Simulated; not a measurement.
# Be8Fe4, PBE: a self-consistent calculation at fixed positions

Program: an electronic-structure code (development build), plane waves with its own PAW datasets. The cell is disordered. It was generated, and needn't be a real material.

## Input

Lengths are in Å, energies in eV and positions fractional. Keys for the starting density, mixing and convergence are left out.

```yaml
crystal:
  lattice:
    - [3.992267, -0.375801, -0.475088]
    - [-0.715419, 5.922918, 0.792279]
    - [0.030377, -0.27655, 5.048278]
  atoms:
    - { symbol: Be, position: [0.423013, 0.414115, 0.544529] }
    - { symbol: Be, position: [0.627611, 0.953728, 0.273426] }
    - { symbol: Be, position: [0.514529, 0.291077, 0.210848] }
    - { symbol: Be, position: [0.988198, 0.945698, 0.572817] }
    - { symbol: Be, position: [0.153608, 0.000665, 0.216919] }
    - { symbol: Be, position: [0.4219, 0.733252, 0.559635] }
    - { symbol: Be, position: [0.258584, 0.708287, 0.059076] }
    - { symbol: Be, position: [0.956485, 0.25334, 0.407735] }
    - { symbol: Fe, position: [0.892873, 0.613732, 0.37625] }
    - { symbol: Fe, position: [0.768598, 0.790587, 0.934634] }
    - { symbol: Fe, position: [0.115104, 0.240124, 0.868066] }
    - { symbol: Fe, position: [0.542817, 0.086702, 0.665088] }
kpoints:
  mp_grid: { grid: [5, 3, 4], shift: [0.0, 0.0, 0.5] }
magnetization:
  spin_polarized: false
scf:
  occupations: { method: fermi_dirac }
  lower_state_search: "off"
hamiltonian:
  pseudopotentials: { kind: paw }
  xc: pbe
basis:
  ecutwfc: 420
```

## Result

- Free energy: -18658.5464 eV per cell, -1554.8789 eV per atom (its zero depends on the PAW datasets)
- Energy extrapolated to zero smearing: -18658.3410 eV per cell
- Valence electrons: 80
- k-points at the start of the run: 30
- Spin: not polarised

Electrons near each atom are the smooth valence density's integral over a sphere (radii in Å: Be 1.31, Fe 1.40). The spheres may overlap, only waves up to 11 Å⁻¹ are summed, and the values aren't ionic charges.

| Atom | Electrons |
|---|---|
| Be 1 | 2.48 |
| Be 2 | 2.72 |
| Be 3 | 2.30 |
| Be 4 | 2.80 |
| Be 5 | 2.72 |
| Be 6 | 2.50 |
| Be 7 | 2.17 |
| Be 8 | 2.60 |
| Fe 9 | 16.00 |
| Fe 10 | 16.06 |
| Fe 11 | 15.77 |
| Fe 12 | 16.15 |

Long-wave Fourier components of the smooth valence density, as its integral over the cell times exp(-iG·r), in electrons:

| h k l | d, Å | Re | Im |
|---|---|---|---|
| 0 1 0 | 5.856 | 8.15 | 1.72 |
| 0 0 1 | 5.020 | 1.93 | 14.5 |
| 0 1 1 | 3.918 | 19.9 | 17.8 |
| 1 0 0 | 3.918 | 7.93 | 14.3 |
| 0 1 -1 | 3.712 | -10.1 | -15.8 |
| 1 -1 0 | 3.645 | 7.66 | -4.34 |
| 1 0 -1 | 3.236 | 2.77 | 7.17 |
| 1 -1 -1 | 3.133 | 34.8 | 12.6 |
| 1 1 0 | 2.970 | -34.9 | 4.00 |
| 1 0 1 | 2.960 | 9.60 | -10.3 |
| 0 2 0 | 2.928 | -14.5 | -15.9 |
| 1 -1 1 | 2.795 | 9.57 | 17.7 |
| 1 -2 0 | 2.638 | -14.6 | 0.25 |
| 1 1 -1 | 2.605 | -0.91 | 1.22 |

This state isn't known to be the ground state.
